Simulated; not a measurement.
# Os2Si2La, a composed functional +U: a self-consistent calculation at fixed positions

Program: an electronic-structure code (development build), plane waves with its own PAW datasets. The cell is a slab in vacuum. It was generated, and needn't be a real material.

## Input

Lengths are in Å, energies in eV and positions fractional. Keys for the starting density, mixing and convergence are left out.

```yaml
crystal:
  lattice:
    - [4.3201, 0.0, 0.0]
    - [0.00027, -4.274062, 0.0]
    - [0.0, 0.0, 17.204048]
  atoms:
    - { symbol: Os, position: [0.300724, 0.826547, 0.042607] }
    - { symbol: Os, position: [0.813671, 0.335712, 0.036143] }
    - { symbol: Si, position: [0.80677, 0.838007, 0.269588] }
    - { symbol: Si, position: [0.819754, 0.810522, 0.113195] }
    - { symbol: La, position: [0.307613, 0.333571, 0.193273] }
kpoints:
  mp_grid: { grid: [4, 4, 1], shift: [0.5, 0.5, 0.0] }
magnetization:
  spin_polarized: false
scf:
  occupations: { method: cold, width: 0.0295 }
  lower_state_search: "off"
hamiltonian:
  pseudopotentials: { kind: paw }
  xc: { exchange: r2scan, correlation: pbe }
  hubbard:
    projectors: all-electron-ortho-atomic
    sites: [{ species: Os, l: d, u_eff: 3.6 }]
basis:
  ecutwfc: 500
```

## Result

- Free energy: -30320.9059 eV per cell, -6064.1812 eV per atom (its zero depends on the PAW datasets)
- Energy extrapolated to zero smearing: -30320.9050 eV per cell
- Valence electrons: 51
- k-points at the start of the run: 8
- Spin: not polarised

Electrons near each atom are the smooth valence density's integral over a sphere (radii in Å: Os 1.40, Si 1.40, La 1.40). The spheres may overlap, only waves up to 11 Å⁻¹ are summed, and the values aren't ionic charges.

| Atom | Electrons |
|---|---|
| Os 1 | 14.65 |
| Os 2 | 14.56 |
| Si 3 | 2.92 |
| Si 4 | 3.67 |
| La 5 | 8.08 |

Eigenvalues of the Hubbard occupation matrices (for one spin):

- Os 1 5d: 0.54 0.64 0.72 0.79 0.93
- Os 2 5d: 0.27 0.69 0.75 0.88 0.94

Long-wave Fourier components of the smooth valence density, as its integral over the cell times exp(-iG·r), in electrons:

| h k l | d, Å | Re | Im |
|---|---|---|---|
| 0 0 1 | 17.204 | 36.6 | -23.9 |
| 0 0 2 | 8.602 | 16.2 | -22.9 |
| 0 0 3 | 5.735 | 12.4 | -14.4 |
| 1 0 0 | 4.320 | 0.34 | -2.37 |
| 0 0 4 | 4.301 | 13.6 | -15.5 |
| 0 1 0 | 4.274 | -1.82 | -1.22 |
| 1 0 1 | 4.190 | -2.00 | -0.49 |
| 1 0 -1 | 4.190 | 3.43 | -1.83 |
| 0 1 1 | 4.148 | -2.67 | 0.81 |
| 0 1 -1 | 4.148 | 0.10 | -1.57 |
| 1 0 2 | 3.861 | -1.27 | 3.10 |
| 1 0 -2 | 3.861 | 5.02 | 1.99 |
| 0 1 2 | 3.828 | -0.41 | 3.55 |
| 0 1 -2 | 3.828 | 1.48 | 0.92 |

This state isn't known to be the ground state.
